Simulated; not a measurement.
# Se6B2Pt2, r2SCAN: a self-consistent calculation at fixed positions

Program: an electronic-structure code (development build), plane waves with its own PAW datasets. The cell is a known structure type with other elements put in, then strained and with its atoms displaced. It was generated, and needn't be a real material.

## Input

Lengths are in Å, energies in eV and positions fractional. Keys for the starting density, mixing and convergence are left out.

```yaml
crystal:
  lattice:
    - [-2.7372, 0.076592, 6.069427]
    - [5.892789, 0.005868, -0.016369]
    - [1.583557, 5.756589, 3.101208]
  atoms:
    - { symbol: Se, position: [0.073129, 0.09311, 0.874875] }
    - { symbol: Se, position: [0.934685, 0.441671, 0.139593] }
    - { symbol: B, position: [0.720105, 0.822708, 0.03853] }
    - { symbol: B, position: [0.798808, 0.376373, 0.922485] }
    - { symbol: Se, position: [0.507159, 0.963899, 0.09582] }
    - { symbol: Se, position: [0.601744, 0.577724, 0.899937] }
    - { symbol: Se, position: [0.695862, 0.58437, 0.346192] }
    - { symbol: Se, position: [0.022546, 0.419552, 0.654405] }
    - { symbol: Pt, position: [0.097902, 0.081635, 0.368317] }
    - { symbol: Pt, position: [0.44819, 0.927855, 0.652488] }
kpoints:
  mp_grid: { grid: [4, 4, 3], shift: [0.0, 0.5, 0.0] }
magnetization:
  spin_polarized: false
scf:
  occupations: { method: fermi_dirac }
  lower_state_search: "off"
hamiltonian:
  pseudopotentials: { kind: paw }
  xc: r2scan
basis:
  ecutwfc: 500
```

## Result

- Free energy: -58249.4701 eV per cell, -5824.9470 eV per atom (its zero depends on the PAW datasets)
- Energy extrapolated to zero smearing: -58249.3567 eV per cell
- Valence electrons: 138
- k-points at the start of the run: 24
- Spin: not polarised

Electrons near each atom are the smooth valence density's integral over a sphere (radii in Å: Se 1.40, B 1.15, Pt 1.40). The spheres may overlap, only waves up to 11 Å⁻¹ are summed, and the values aren't ionic charges.

| Atom | Electrons |
|---|---|
| Se 1 | 15.22 |
| Se 2 | 15.15 |
| B 3 | 3.44 |
| B 4 | 3.37 |
| Se 5 | 15.30 |
| Se 6 | 15.21 |
| Se 7 | 15.06 |
| Se 8 | 15.34 |
| Pt 9 | 16.58 |
| Pt 10 | 16.57 |

Long-wave Fourier components of the smooth valence density, as its integral over the cell times exp(-iG·r), in electrons:

| h k l | d, Å | Re | Im |
|---|---|---|---|
| 0 0 1 | 5.714 | 11.0 | 1.29 |
| 1 0 1 | 5.413 | 4.86 | 7.91 |
| 1 0 0 | 5.297 | 7.45 | 10.1 |
| 1 -1 0 | 5.233 | -0.36 | 2.88 |
| 0 1 1 | 4.880 | -1.22 | 4.22 |
| 0 1 0 | 4.833 | 1.93 | -2.93 |
| 1 -1 1 | 3.879 | -13.3 | -2.62 |
| 1 -1 -1 | 3.839 | 12.6 | 7.71 |
| 1 1 1 | 3.382 | 0.91 | 0.30 |
| 1 0 2 | 3.264 | -14.0 | 10.5 |
| 1 0 -1 | 3.188 | -18.2 | 12.3 |
| 2 -1 1 | 3.173 | -19.6 | -11.2 |
| 2 -1 0 | 3.139 | 18.2 | 8.67 |
| 0 1 2 | 3.125 | 6.26 | 1.74 |

This state isn't known to be the ground state.
